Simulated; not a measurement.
# Co2CrGa, PBE: a self-consistent calculation at fixed positions

Program: an electronic-structure code (development build), plane waves with its own PAW datasets. The cell matches entry 1524165 of the Crystallography Open Database, at 1.034 times its volume per atom.

## Input

Lengths are in Å, energies in eV and positions fractional. Keys for the starting density, mixing and convergence are left out.

```yaml
crystal:
  lattice:
    - [0.0, 2.935082, 2.935082]
    - [2.935082, 0.0, 2.935082]
    - [2.935082, 2.935082, 0.0]
  atoms:
    - { symbol: Co, position: [0.25, 0.25, 0.25] }
    - { symbol: Co, position: [0.75, 0.75, 0.75] }
    - { symbol: Cr, position: [0.0, 0.0, 0.0] }
    - { symbol: Ga, position: [0.5, 0.5, 0.5] }
kpoints:
  mp_grid: { grid: [5, 5, 5], shift: [0.0, 0.0, 0.0] }
magnetization:
  spin_polarized: false
scf:
  occupations: { method: fermi_dirac }
  lower_state_search: "off"
hamiltonian:
  pseudopotentials: { kind: paw }
  xc: pbe
basis:
  ecutwfc: 420
```

## Result

- Free energy: -17412.8563 eV per cell, -4353.2141 eV per atom (its zero depends on the PAW datasets)
- Energy extrapolated to zero smearing: -17412.6913 eV per cell
- Valence electrons: 61
- k-points at the start of the run: 10
- Spin: not polarised

Electrons near each atom are the smooth valence density's integral over a sphere (radii in Å: Co 1.39, Cr 1.40, Ga 1.40). The spheres may overlap, only waves up to 11 Å⁻¹ are summed, and the values aren't ionic charges.

| Atom | Electrons |
|---|---|
| Co 1 | 16.94 |
| Co 2 | 16.94 |
| Cr 3 | 13.64 |
| Ga 4 | 12.52 |

Long-wave Fourier components of the smooth valence density, as its integral over the cell times exp(-iG·r), in electrons:

| h k l | d, Å | Re | Im |
|---|---|---|---|
| 1 1 1 | 3.389 | 0.42 | 0.00 |
| 0 0 1 | 3.389 | 0.42 | 0.00 |
| 0 1 0 | 3.389 | 0.42 | 0.00 |
| 1 0 0 | 3.389 | 0.42 | 0.00 |
| 0 1 1 | 2.935 | -6.76 | 0.00 |
| 1 0 1 | 2.935 | -6.76 | 0.00 |
| 1 1 0 | 2.935 | -6.76 | 0.00 |
| 1 2 1 | 2.075 | 33.6 | 0.00 |
| 2 1 1 | 2.075 | 33.6 | 0.00 |
| 0 1 -1 | 2.075 | 33.6 | 0.00 |
| 1 0 -1 | 2.075 | 33.6 | 0.00 |
| 1 1 2 | 2.075 | 33.6 | 0.00 |
| 1 -1 0 | 2.075 | 33.6 | 0.00 |
| 0 1 2 | 1.770 | -0.60 | 0.00 |

This state isn't known to be the ground state.
